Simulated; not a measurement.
# TlClAl4, r2SCAN: a self-consistent calculation at fixed positions

Program: an electronic-structure code (development build), plane waves with its own PAW datasets. The cell is a known structure type with other elements put in, at an estimated volume. It was generated, and needn't be a real material.

## Input

Lengths are in Å, energies in eV and positions fractional. Keys for the starting density, mixing and convergence are left out.

```yaml
crystal:
  lattice:
    - [0.0, 4.107041, 4.107041]
    - [4.107041, 0.0, 4.107041]
    - [4.107041, 4.107041, 0.0]
  atoms:
    - { symbol: Tl, position: [0.5, 0.5, 0.5] }
    - { symbol: Cl, position: [0.0, 0.0, 0.0] }
    - { symbol: Al, position: [0.127, 0.127, 0.127] }
    - { symbol: Al, position: [0.619, 0.127, 0.127] }
    - { symbol: Al, position: [0.127, 0.127, 0.619] }
    - { symbol: Al, position: [0.127, 0.619, 0.127] }
kpoints:
  mp_grid: { grid: [4, 4, 4], shift: [0.0, 0.0, 0.0] }
magnetization:
  spin_polarized: false
scf:
  occupations: { method: fermi_dirac }
  lower_state_search: "off"
hamiltonian:
  pseudopotentials: { kind: paw }
  xc: r2scan
basis:
  ecutwfc: 500
```

## Result

- Free energy: -14688.7648 eV per cell, -2448.1275 eV per atom (its zero depends on the PAW datasets)
- Energy extrapolated to zero smearing: -14688.7170 eV per cell
- Valence electrons: 32
- k-points at the start of the run: 8
- Spin: not polarised

Electrons near each atom are the smooth valence density's integral over a sphere (radii in Å: Tl 1.40, Cl 1.28, Al 1.40). The spheres may overlap, only waves up to 11 Å⁻¹ are summed, and the values aren't ionic charges.

| Atom | Electrons |
|---|---|
| Tl 1 | 11.22 |
| Cl 2 | 7.47 |
| Al 3 | 2.87 |
| Al 4 | 2.87 |
| Al 5 | 2.87 |
| Al 6 | 2.87 |

Long-wave Fourier components of the smooth valence density, as its integral over the cell times exp(-iG·r), in electrons:

| h k l | d, Å | Re | Im |
|---|---|---|---|
| 0 0 1 | 4.742 | -2.70 | -2.29 |
| 0 1 0 | 4.742 | -2.70 | -2.29 |
| 1 0 0 | 4.742 | -2.70 | -2.29 |
| 1 1 1 | 4.742 | -2.70 | 2.29 |
| 0 1 1 | 4.107 | 13.5 | 0.00 |
| 1 0 1 | 4.107 | 13.5 | 0.00 |
| 1 1 0 | 4.107 | 13.5 | 0.00 |
| 1 2 1 | 2.904 | 10.0 | 0.00 |
| 2 1 1 | 2.904 | 10.0 | 0.00 |
| 0 1 -1 | 2.904 | 10.0 | 0.00 |
| 1 0 -1 | 2.904 | 10.0 | 0.00 |
| 1 1 2 | 2.904 | 10.0 | 0.00 |
| 1 -1 0 | 2.904 | 10.0 | 0.00 |
| 0 1 2 | 2.477 | -2.91 | -0.20 |

This state isn't known to be the ground state.
